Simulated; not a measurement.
# Ag2YIn3Cd6, PBE: a self-consistent calculation at fixed positions

Program: an electronic-structure code (development build), plane waves with its own PAW datasets. The cell is a stack of two films. It was generated, and needn't be a real material.

## Input

Lengths are in Å, energies in eV and positions fractional. Keys for the starting density, mixing and convergence are left out.

```yaml
crystal:
  lattice:
    - [6.591254, 0.015663, -0.050098]
    - [0.011836, 4.946136, 0.049034]
    - [-0.064938, 0.08411, 8.512968]
  atoms:
    - { symbol: Ag, position: [0.103417, 0.196813, 0.163522] }
    - { symbol: Ag, position: [0.630225, 0.207649, 0.157904] }
    - { symbol: "Y", position: [0.34647, 0.74923, 0.131806] }
    - { symbol: In, position: [0.844276, 0.724764, 0.132889] }
    - { symbol: Cd, position: [0.738534, 0.86481, 0.755492] }
    - { symbol: Cd, position: [0.28366, 0.409021, 0.52806] }
    - { symbol: In, position: [0.727204, 0.341735, 0.495643] }
    - { symbol: In, position: [0.237166, 0.857404, 0.708078] }
    - { symbol: Cd, position: [0.98596, 0.378922, 0.833537] }
    - { symbol: Cd, position: [0.525509, 0.337036, 0.814107] }
    - { symbol: Cd, position: [0.521284, 0.832845, 0.402932] }
    - { symbol: Cd, position: [0.987553, 0.886214, 0.435478] }
kpoints:
  mp_grid: { grid: [3, 4, 2], shift: [0.0, 0.0, 0.5] }
magnetization:
  spin_polarized: false
scf:
  occupations: { method: fermi_dirac }
  lower_state_search: "off"
hamiltonian:
  pseudopotentials: { kind: paw }
  xc: pbe
basis:
  ecutwfc: 420
```

## Result

- Free energy: -85348.5859 eV per cell, -7112.3822 eV per atom (its zero depends on the PAW datasets)
- Energy extrapolated to zero smearing: -85348.5045 eV per cell
- Valence electrons: 208
- k-points at the start of the run: 12
- Spin: not polarised

Electrons near each atom are the smooth valence density's integral over a sphere (radii in Å: Ag 1.40, Y 1.40, In 1.40, Cd 1.40). The spheres may overlap, only waves up to 11 Å⁻¹ are summed, and the values aren't ionic charges.

| Atom | Electrons |
|---|---|
| Ag 1 | 18.07 |
| Ag 2 | 18.08 |
| Y 3 | 8.92 |
| In 4 | 11.49 |
| Cd 5 | 18.73 |
| Cd 6 | 18.78 |
| In 7 | 11.48 |
| In 8 | 11.47 |
| Cd 9 | 18.68 |
| Cd 10 | 18.74 |
| Cd 11 | 18.94 |
| Cd 12 | 18.80 |

Long-wave Fourier components of the smooth valence density, as its integral over the cell times exp(-iG·r), in electrons:

| h k l | d, Å | Re | Im |
|---|---|---|---|
| 0 0 1 | 8.511 | -15.2 | 2.33 |
| 1 0 0 | 6.591 | -2.45 | 12.8 |
| 1 0 -1 | 5.250 | 9.12 | 12.5 |
| 1 0 1 | 5.173 | 3.62 | 9.48 |
| 0 1 0 | 4.945 | 5.80 | -10.1 |
| 0 1 1 | 4.313 | -1.66 | -41.1 |
| 0 0 2 | 4.255 | -17.1 | -0.66 |
| 0 1 -1 | 4.239 | -9.78 | -1.84 |
| 1 1 0 | 3.965 | -0.32 | 12.5 |
| 1 -1 0 | 3.946 | 9.16 | 9.08 |
| 1 -1 -1 | 3.615 | -13.5 | -7.29 |
| 1 1 1 | 3.603 | -20.0 | -15.1 |
| 1 0 -2 | 3.600 | 15.4 | -11.1 |
| 1 1 -1 | 3.585 | 3.20 | -5.07 |

This state isn't known to be the ground state.
